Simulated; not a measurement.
# Ge2Nb2O6, PBE: a self-consistent calculation at fixed positions

Program: an electronic-structure code (development build), plane waves with its own PAW datasets. The cell is a known structure type with other elements put in, at an estimated volume. It was generated, and needn't be a real material.

## Input

Lengths are in Å, energies in eV and positions fractional. Keys for the starting density, mixing and convergence are left out.

```yaml
crystal:
  lattice:
    - [5.447375, 0.0, 0.0]
    - [-2.723688, 4.717566, 0.0]
    - [0.0, -3.145041, 4.773808]
  atoms:
    - { symbol: Ge, position: [0.2762, 0.5524, 0.8286] }
    - { symbol: Ge, position: [0.7762, 0.5524, 0.3286] }
    - { symbol: Nb, position: [0.0093, 0.0186, 0.0279] }
    - { symbol: Nb, position: [0.5093, 0.0186, 0.5279] }
    - { symbol: O, position: [0.1402, 0.4963, 0.2499] }
    - { symbol: O, position: [0.7536, 0.8938, 0.2499] }
    - { symbol: O, position: [0.3561, 0.1097, 0.2499] }
    - { symbol: O, position: [0.2536, 0.1097, 0.7499] }
    - { symbol: O, position: [0.8561, 0.4963, 0.7499] }
    - { symbol: O, position: [0.6402, 0.8938, 0.7499] }
kpoints:
  mp_grid: { grid: [4, 5, 4], shift: [0.5, 0.0, 0.0] }
magnetization:
  spin_polarized: false
scf:
  occupations: { method: fermi_dirac, width: 0.0134 }
  lower_state_search: "off"
hamiltonian:
  pseudopotentials: { kind: paw }
  xc: pbe
basis:
  ecutwfc: 420
```

## Result

- Free energy: -21101.3087 eV per cell, -2110.1309 eV per atom (its zero depends on the PAW datasets)
- Energy extrapolated to zero smearing: -21101.3066 eV per cell
- Valence electrons: 90
- k-points at the start of the run: 40
- Spin: not polarised

Electrons near each atom are the smooth valence density's integral over a sphere (radii in Å: Ge 1.40, Nb 1.40, O 0.95). The spheres may overlap, only waves up to 11 Å⁻¹ are summed, and the values aren't ionic charges.

| Atom | Electrons |
|---|---|
| Ge 1 | 12.59 |
| Ge 2 | 12.59 |
| Nb 3 | 11.82 |
| Nb 4 | 11.82 |
| O 5 | 5.73 |
| O 6 | 5.73 |
| O 7 | 5.73 |
| O 8 | 5.73 |
| O 9 | 5.73 |
| O 10 | 5.73 |

Long-wave Fourier components of the smooth valence density, as its integral over the cell times exp(-iG·r), in electrons:

| h k l | d, Å | Re | Im |
|---|---|---|---|
| 0 1 0 | 3.939 | 2.06 | 4.63 |
| 1 0 -1 | 3.939 | 2.07 | -4.63 |
| 1 -1 1 | 3.939 | 2.06 | 4.63 |
| 0 1 -2 | 2.852 | 22.2 | 14.7 |
| 1 0 1 | 2.852 | 22.2 | -14.7 |
| 1 -1 -1 | 2.852 | 22.2 | 14.7 |
| 1 -2 1 | 2.724 | 18.9 | 0.00 |
| 1 1 -1 | 2.724 | 18.9 | 0.00 |
| 2 -1 0 | 2.724 | 18.9 | 0.00 |
| 0 0 2 | 2.387 | -22.0 | 10.4 |
| 1 1 -2 | 2.366 | 16.5 | -0.04 |
| 1 -2 0 | 2.366 | 16.5 | -0.05 |
| 1 -2 2 | 2.366 | -16.5 | -0.04 |
| 2 -1 1 | 2.366 | 16.5 | 0.04 |

This state isn't known to be the ground state.
